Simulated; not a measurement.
# Lu2Cl2F4H4, PBE: a self-consistent calculation at fixed positions

Program: an electronic-structure code (development build), plane waves with its own PAW datasets. The cell is a slab in vacuum. It was generated, and needn't be a real material.

## Input

Lengths are in Å, energies in eV and positions fractional. Keys for the starting density, mixing and convergence are left out.

```yaml
crystal:
  lattice:
    - [6.646656, 0.0, 0.0]
    - [-1.646596, 6.147659, 0.0]
    - [0.0, 0.0, 16.10014658]
  atoms:
    - { symbol: Lu, position: [0.140334, 0.316254, 0.55227229] }
    - { symbol: Lu, position: [0.898151, 0.736969, 0.43627065] }
    - { symbol: Cl, position: [0.425778, 0.227555, 0.43677356] }
    - { symbol: Cl, position: [0.590325, 0.796308, 0.56440895] }
    - { symbol: F, position: [0.925736, 0.141213, 0.44388119] }
    - { symbol: F, position: [0.113126, 0.903141, 0.55558582] }
    - { symbol: H, position: [0.758861, 0.12685, 0.43955312] }
    - { symbol: H, position: [0.259181, 0.918955, 0.55371304] }
    - { symbol: F, position: [0.136087, 0.577131, 0.43559106] }
    - { symbol: F, position: [0.872713, 0.505929, 0.55841683] }
    - { symbol: H, position: [0.298901, 0.660537, 0.43592309] }
    - { symbol: H, position: [0.728915, 0.388512, 0.558411] }
kpoints:
  mp_grid: { grid: [3, 3, 1], shift: [0.0, 0.5, 0.0] }
magnetization:
  spin_polarized: false
scf:
  occupations: { method: fermi_dirac }
hamiltonian:
  pseudopotentials: { kind: paw }
  xc: pbe
basis:
  ecutwfc: 420
efield:
  axis: 3
  dipole_correction: true
```

## Result

- Free energy: -34919.6146 eV per cell, -2909.9679 eV per atom (its zero depends on the PAW datasets)
- Energy extrapolated to zero smearing: -34919.5210 eV per cell
- Valence electrons: 96
- k-points at the start of the run: 5
- Spin: not polarised

Electrons near each atom are the smooth valence density's integral over a sphere (radii in Å: Lu 1.40, Cl 1.28, F 0.96, H 0.66). The spheres may overlap, only waves up to 11 Å⁻¹ are summed, and the values aren't ionic charges.

| Atom | Electrons |
|---|---|
| Lu 1 | 22.60 |
| Lu 2 | 22.68 |
| Cl 3 | 6.15 |
| Cl 4 | 6.14 |
| F 5 | 6.75 |
| F 6 | 6.83 |
| H 7 | 0.70 |
| H 8 | 1.05 |
| F 9 | 6.80 |
| F 10 | 6.77 |
| H 11 | 0.73 |
| H 12 | 0.78 |

Long-wave Fourier components of the smooth valence density, as its integral over the cell times exp(-iG·r), in electrons:

| h k l | d, Å | Re | Im |
|---|---|---|---|
| 0 0 1 | 16.100 | -87.7 | -1.93 |
| 0 0 2 | 8.050 | 65.7 | 2.93 |
| 1 0 0 | 6.420 | 40.8 | -4.82 |
| 0 1 0 | 6.148 | -10.8 | 3.58 |
| 1 0 1 | 5.964 | -30.7 | 2.21 |
| 1 0 -1 | 5.964 | -44.9 | 7.41 |
| 0 1 1 | 5.743 | 18.5 | -4.17 |
| 0 1 -1 | 5.743 | 1.32 | -1.24 |
| 0 0 3 | 5.367 | -36.4 | -2.51 |
| 1 -1 0 | 5.157 | 15.3 | -1.37 |
| 1 0 2 | 5.019 | 16.6 | -0.36 |
| 1 0 -2 | 5.019 | 42.5 | -9.07 |
| 1 -1 1 | 4.911 | -23.5 | 0.48 |
| 1 -1 -1 | 4.911 | -4.55 | 1.31 |

This state isn't known to be the ground state.
